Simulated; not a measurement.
# O6CaBa2W, a composed functional: a self-consistent calculation at fixed positions

Program: an electronic-structure code (development build), plane waves with its own PAW datasets. The cell is strained, with displaced atoms. It was generated, and needn't be a real material. It carries a charge of +1 e.

## Input

Lengths are in Å, energies in eV and positions fractional. Keys for the starting density, mixing and convergence are left out.

```yaml
crystal:
  lattice:
    - [0.043066, 5.928313, -0.010167]
    - [5.923507, 0.043066, 0.015874]
    - [2.972047, 2.992888, -4.19675]
  atoms:
    - { symbol: O, position: [0.293054, 0.222545, 0.984334] }
    - { symbol: O, position: [0.227645, 0.746987, 0.002825] }
    - { symbol: O, position: [0.674421, 0.810213, 0.012184] }
    - { symbol: O, position: [0.817206, 0.3048, 0.976066] }
    - { symbol: Ca, position: [0.484358, 0.482975, 0.999566] }
    - { symbol: Ba, position: [0.756902, 0.263854, 0.507085] }
    - { symbol: Ba, position: [0.259675, 0.770394, 0.476163] }
    - { symbol: W, position: [0.985086, 0.98118, 0.999565] }
    - { symbol: O, position: [0.245516, 0.215555, 0.526459] }
    - { symbol: O, position: [0.774449, 0.735292, 0.470067] }
kpoints:
  mp_grid: { grid: [4, 4, 4], shift: [0.0, 0.5, 0.5] }
magnetization:
  spin_polarized: false
scf:
  occupations: { method: gaussian, width: 0.0321 }
  lower_state_search: "off"
hamiltonian:
  pseudopotentials: { kind: paw }
  xc: { exchange: rpw86, correlation: lyp }
total_charge: 1
basis:
  ecutwfc: 420
```

## Result

- Free energy: -27748.4838 eV per cell, -2774.8484 eV per atom (its zero depends on the PAW datasets)
- Energy extrapolated to zero smearing: -27748.4795 eV per cell
- Valence electrons: 79
- k-points at the start of the run: 32
- Spin: not polarised

Electrons near each atom are the smooth valence density's integral over a sphere (radii in Å: O 0.95, Ca 1.40, Ba 1.40, W 1.40). The spheres may overlap, only waves up to 11 Å⁻¹ are summed, and the values aren't ionic charges.

| Atom | Electrons |
|---|---|
| O 1 | 5.62 |
| O 2 | 5.65 |
| O 3 | 5.64 |
| O 4 | 5.59 |
| Ca 5 | 9.08 |
| Ba 6 | 7.35 |
| Ba 7 | 7.36 |
| W 8 | 12.43 |
| O 9 | 5.65 |
| O 10 | 5.66 |

Long-wave Fourier components of the smooth valence density, as the integral over the cell of the density times exp(-iG·r), in electrons:

| h k l | d, Å | Re | Im |
|---|---|---|---|
| 0 1 0 | 4.853 | 4.47 | 0.46 |
| 1 0 1 | 4.851 | 1.46 | -0.34 |
| 1 0 0 | 4.835 | 2.46 | -0.70 |
| 0 1 1 | 4.828 | 7.53 | 0.27 |
| 1 1 1 | 4.221 | 14.7 | 3.33 |
| 0 0 1 | 4.199 | 16.2 | 0.17 |
| 1 -1 0 | 4.160 | 13.6 | -1.70 |
| 1 1 0 | 2.979 | 8.96 | -1.66 |
| 1 1 2 | 2.975 | 9.79 | -0.32 |
| 1 -1 1 | 2.965 | 9.08 | 3.19 |
| 2 0 1 | 2.964 | 13.3 | 1.25 |
| 0 2 1 | 2.962 | 12.0 | 8.23 |
| 1 -1 -1 | 2.946 | 8.40 | 3.42 |
| 1 2 1 | 2.542 | -4.67 | 2.30 |

This state isn't known to be the ground state.
